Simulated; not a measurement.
# F6SiK2, r2SCAN: a self-consistent calculation at fixed positions

Program: an electronic-structure code (development build), plane waves with its own PAW datasets. The cell matches entry 2106022 of the Crystallography Open Database, at 0.992 times its volume per atom.

## Input

Lengths are in Å, energies in eV and positions fractional. Keys for the starting density, mixing and convergence are left out.

```yaml
crystal:
  lattice:
    - [0.0, 4.05647797, 4.05647797]
    - [4.05647797, 0.0, 4.05647797]
    - [4.05647797, 4.05647797, 0.0]
  atoms:
    - { symbol: F, position: [0.79325, 0.20675, 0.20675] }
    - { symbol: F, position: [0.20675, 0.79325, 0.20675] }
    - { symbol: F, position: [0.20675, 0.79325, 0.79325] }
    - { symbol: F, position: [0.79325, 0.20675, 0.79325] }
    - { symbol: F, position: [0.20675, 0.20675, 0.79325] }
    - { symbol: F, position: [0.79325, 0.79325, 0.20675] }
    - { symbol: Si, position: [0.0, 0.0, 0.0] }
    - { symbol: K, position: [0.25, 0.25, 0.25] }
    - { symbol: K, position: [0.75, 0.75, 0.75] }
kpoints:
  mp_grid: { grid: [4, 4, 4], shift: [0.0, 0.0, 0.0] }
magnetization:
  spin_polarized: false
scf:
  occupations: { method: fermi_dirac, width: 0.0171 }
  lower_state_search: "off"
hamiltonian:
  pseudopotentials: { kind: paw }
  xc: r2scan
basis:
  ecutwfc: 500
```

## Result

- Free energy: -8595.8762 eV per cell, -955.0974 eV per atom (its zero depends on the PAW datasets)
- Energy extrapolated to zero smearing: -8595.8762 eV per cell
- Valence electrons: 64
- k-points at the start of the run: 8
- Spin: not polarised

Electrons near each atom are the smooth valence density's integral over a sphere (radii in Å: F 0.96, Si 1.40, K 1.40). The spheres may overlap, only waves up to 11 Å⁻¹ are summed, and the values aren't ionic charges.

| Atom | Electrons |
|---|---|
| F 1 | 6.84 |
| F 2 | 6.84 |
| F 3 | 6.84 |
| F 4 | 6.84 |
| F 5 | 6.84 |
| F 6 | 6.84 |
| Si 7 | 8.44 |
| K 8 | 7.82 |
| K 9 | 7.82 |

Long-wave Fourier components of the smooth valence density, as its integral over the cell times exp(-iG·r), in electrons:

| h k l | d, Å | Re | Im |
|---|---|---|---|
| 0 0 1 | 4.684 | 12.3 | 0.00 |
| 0 1 0 | 4.684 | 12.3 | 0.00 |
| 1 0 0 | 4.684 | 12.3 | 0.00 |
| 1 1 1 | 4.684 | 12.3 | 0.00 |
| 0 1 1 | 4.056 | 3.32 | 0.00 |
| 1 0 1 | 4.056 | 3.32 | 0.00 |
| 1 1 0 | 4.056 | 3.32 | 0.00 |
| 1 2 1 | 2.868 | 2.75 | 0.00 |
| 2 1 1 | 2.868 | 2.75 | 0.00 |
| 0 1 -1 | 2.868 | 2.75 | 0.00 |
| 1 0 -1 | 2.868 | 2.75 | 0.00 |
| 1 1 2 | 2.868 | 2.75 | 0.00 |
| 1 -1 0 | 2.868 | 2.75 | 0.00 |
| 0 1 2 | 2.446 | -1.48 | 0.00 |

This state isn't known to be the ground state.
